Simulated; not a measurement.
# Rh4Ti4As4, a composed functional +U: a self-consistent calculation at fixed positions

Program: an electronic-structure code (development build), plane waves with its own PAW datasets. The cell is a slab in vacuum. It was generated, and needn't be a real material.

## Input

Lengths are in Å, energies in eV and positions fractional. Keys for the starting density, mixing and convergence are left out.

```yaml
crystal:
  lattice:
    - [3.850073, 0.0, 0.0]
    - [0.176825, 7.567173, 0.0]
    - [0.0, 0.0, 22.77189044]
  atoms:
    - { symbol: Rh, position: [0.24096, 0.041963, 0.40051446] }
    - { symbol: Rh, position: [0.687802, 0.548609, 0.62673279] }
    - { symbol: Rh, position: [0.262228, 0.459282, 0.54091076] }
    - { symbol: Rh, position: [0.820326, 0.926121, 0.48571539] }
    - { symbol: Ti, position: [0.24713, 0.705433, 0.43031058] }
    - { symbol: Ti, position: [0.780992, 0.193363, 0.59497105] }
    - { symbol: Ti, position: [0.251168, 0.756522, 0.58073478] }
    - { symbol: Ti, position: [0.71167, 0.346137, 0.45206375] }
    - { symbol: As, position: [0.272311, 0.126011, 0.51296828] }
    - { symbol: As, position: [0.776539, 0.60737, 0.50919815] }
    - { symbol: As, position: [0.229301, 0.397451, 0.37326721] }
    - { symbol: As, position: [0.747249, 0.866402, 0.38492884] }
kpoints:
  mp_grid: { grid: [5, 3, 1], shift: [0.0, 0.0, 0.0] }
magnetization:
  spin_polarized: false
scf:
  occupations: { method: fermi_dirac, width: 0.0405 }
  lower_state_search: "off"
hamiltonian:
  pseudopotentials: { kind: paw }
  xc: { exchange: r2scan, correlation: pbesol }
  hubbard:
    projectors: all-electron-ortho-atomic
    sites:
      - { species: Rh, l: d, u_eff: 2.33 }
      - { species: Ti, l: d, u_eff: 1.44 }
efield:
  axis: 3
  dipole_correction: true
basis:
  ecutwfc: 500
```

## Result

- Free energy: -55194.1801 eV per cell, -4599.5150 eV per atom (its zero depends on the PAW datasets)
- Energy extrapolated to zero smearing: -55194.1569 eV per cell
- Valence electrons: 176
- k-points at the start of the run: 8
- Spin: not polarised

Electrons near each atom are the smooth valence density's integral over a sphere (radii in Å: Rh 1.40, Ti 1.40, As 1.40). The spheres may overlap, only waves up to 11 Å⁻¹ are summed, and the values aren't ionic charges.

| Atom | Electrons |
|---|---|
| Rh 1 | 16.45 |
| Rh 2 | 16.22 |
| Rh 3 | 16.74 |
| Rh 4 | 16.65 |
| Ti 5 | 10.94 |
| Ti 6 | 10.44 |
| Ti 7 | 10.70 |
| Ti 8 | 10.79 |
| As 9 | 14.37 |
| As 10 | 14.82 |
| As 11 | 14.05 |
| As 12 | 14.55 |

Eigenvalues of the Hubbard occupation matrices (for one spin):

- Rh 1 4d: 0.77 0.84 0.85 0.87 0.91
- Rh 2 4d: 0.82 0.85 0.86 0.88 0.92
- Rh 3 4d: 0.81 0.82 0.84 0.87 0.91
- Rh 4 4d: 0.81 0.82 0.86 0.88 0.90
- Ti 5 3d: 0.16 0.22 0.28 0.32 0.41
- Ti 6 3d: 0.12 0.16 0.19 0.30 0.53
- Ti 7 3d: 0.15 0.18 0.24 0.35 0.38
- Ti 8 3d: 0.12 0.18 0.22 0.40 0.44

Long-wave Fourier components of the smooth valence density, as its integral over the cell times exp(-iG·r), in electrons:

| h k l | d, Å | Re | Im |
|---|---|---|---|
| 0 0 1 | 22.772 | -152 | -9.62 |
| 0 0 2 | 11.386 | 92.5 | 13.9 |
| 0 0 3 | 7.591 | -27.1 | -10.3 |
| 0 1 0 | 7.567 | -9.01 | 6.68 |
| 0 1 1 | 7.181 | 5.08 | -23.0 |
| 0 1 -1 | 7.181 | 6.84 | 11.4 |
| 0 1 2 | 6.302 | 0.41 | 30.2 |
| 0 1 -2 | 6.302 | 0.75 | -23.1 |
| 0 0 4 | 5.693 | -15.8 | 0.73 |
| 0 1 3 | 5.359 | -1.93 | -25.8 |
| 0 1 -3 | 5.359 | -8.38 | 24.4 |
| 0 0 5 | 4.554 | 24.5 | 10.1 |
| 0 1 4 | 4.549 | -2.25 | 13.4 |
| 0 1 -4 | 4.549 | 10.5 | -16.8 |

This state isn't known to be the ground state.
